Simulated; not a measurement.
# ErIrO6Ba2, PBE: a self-consistent calculation at fixed positions

Program: an electronic-structure code (development build), plane waves with its own PAW datasets. The cell is a known structure type with other elements put in, at an estimated volume. It was generated, and needn't be a real material.

## Input

Lengths are in Å, energies in eV and positions fractional. Keys for the starting density, mixing and convergence are left out.

```yaml
crystal:
  lattice:
    - [0.0, 4.11640718, 4.11640718]
    - [4.11640718, 0.0, 4.11640718]
    - [4.11640718, 4.11640718, 0.0]
  atoms:
    - { symbol: Er, position: [0.5, 0.5, 0.5] }
    - { symbol: Ir, position: [0.0, 0.0, 0.0] }
    - { symbol: O, position: [0.765, 0.235, 0.235] }
    - { symbol: O, position: [0.235, 0.765, 0.235] }
    - { symbol: O, position: [0.235, 0.765, 0.765] }
    - { symbol: O, position: [0.765, 0.235, 0.765] }
    - { symbol: O, position: [0.235, 0.235, 0.765] }
    - { symbol: O, position: [0.765, 0.765, 0.235] }
    - { symbol: Ba, position: [0.25, 0.25, 0.25] }
    - { symbol: Ba, position: [0.75, 0.75, 0.75] }
kpoints:
  mp_grid: { grid: [4, 4, 4], shift: [0.0, 0.0, 0.0] }
magnetization:
  spin_polarized: true
scf:
  occupations: { method: fermi_dirac }
hamiltonian:
  pseudopotentials: { kind: paw }
  xc: pbe
basis:
  ecutwfc: 420
```

## Result

- Free energy: -39334.3584 eV per cell, -3933.4358 eV per atom (its zero depends on the PAW datasets)
- Energy extrapolated to zero smearing: -39334.2726 eV per cell
- Valence electrons: 95
- k-points at the start of the run: 36 (the crystal's symmetry wasn't imposed)
- Spin: collinear
- Total spin moment of the cell: about 4.6 μB

Electrons near each atom are the smooth valence density's integral over a sphere (radii in Å: Er 1.40, Ir 1.40, O 0.95, Ba 1.40). The spheres may overlap, only waves up to 11 Å⁻¹ are summed, and the values aren't ionic charges. The spin moments are the program's own, from other spheres that don't overlap.

| Atom | Electrons | Spin moment, μB |
|---|---|---|
| Er 1 | 20.33 | 2.86 |
| Ir 2 | 16.93 | 0.65 |
| O 3 | 5.73 | 0.11 |
| O 4 | 5.73 | 0.11 |
| O 5 | 5.73 | 0.11 |
| O 6 | 5.73 | 0.11 |
| O 7 | 5.73 | 0.11 |
| O 8 | 5.73 | 0.11 |
| Ba 9 | 7.40 | 0.01 |
| Ba 10 | 7.40 | 0.01 |

Long-wave Fourier components of the smooth valence density, as its integral over the cell times exp(-iG·r), in electrons:

| h k l | d, Å | Re | Im |
|---|---|---|---|
| 0 0 1 | 4.753 | -1.75 | 0.00 |
| 0 1 0 | 4.753 | -1.75 | 0.00 |
| 1 0 0 | 4.753 | -1.75 | 0.00 |
| 1 1 1 | 4.753 | -1.75 | 0.00 |
| 0 1 1 | 4.116 | 29.2 | 0.00 |
| 1 0 1 | 4.116 | 29.2 | 0.00 |
| 1 1 0 | 4.116 | 29.2 | 0.00 |
| 0 1 -1 | 2.911 | 21.5 | 0.00 |
| 1 0 -1 | 2.911 | 21.5 | 0.00 |
| 1 1 2 | 2.911 | 21.5 | 0.00 |
| 1 -1 0 | 2.911 | 21.5 | 0.00 |
| 1 2 1 | 2.911 | 21.5 | 0.00 |
| 2 1 1 | 2.911 | 21.5 | 0.00 |
| 0 1 2 | 2.482 | -5.36 | 0.00 |

This state isn't known to be the ground state. An open f shell has many self-consistent states, and a run often ends in a higher one.
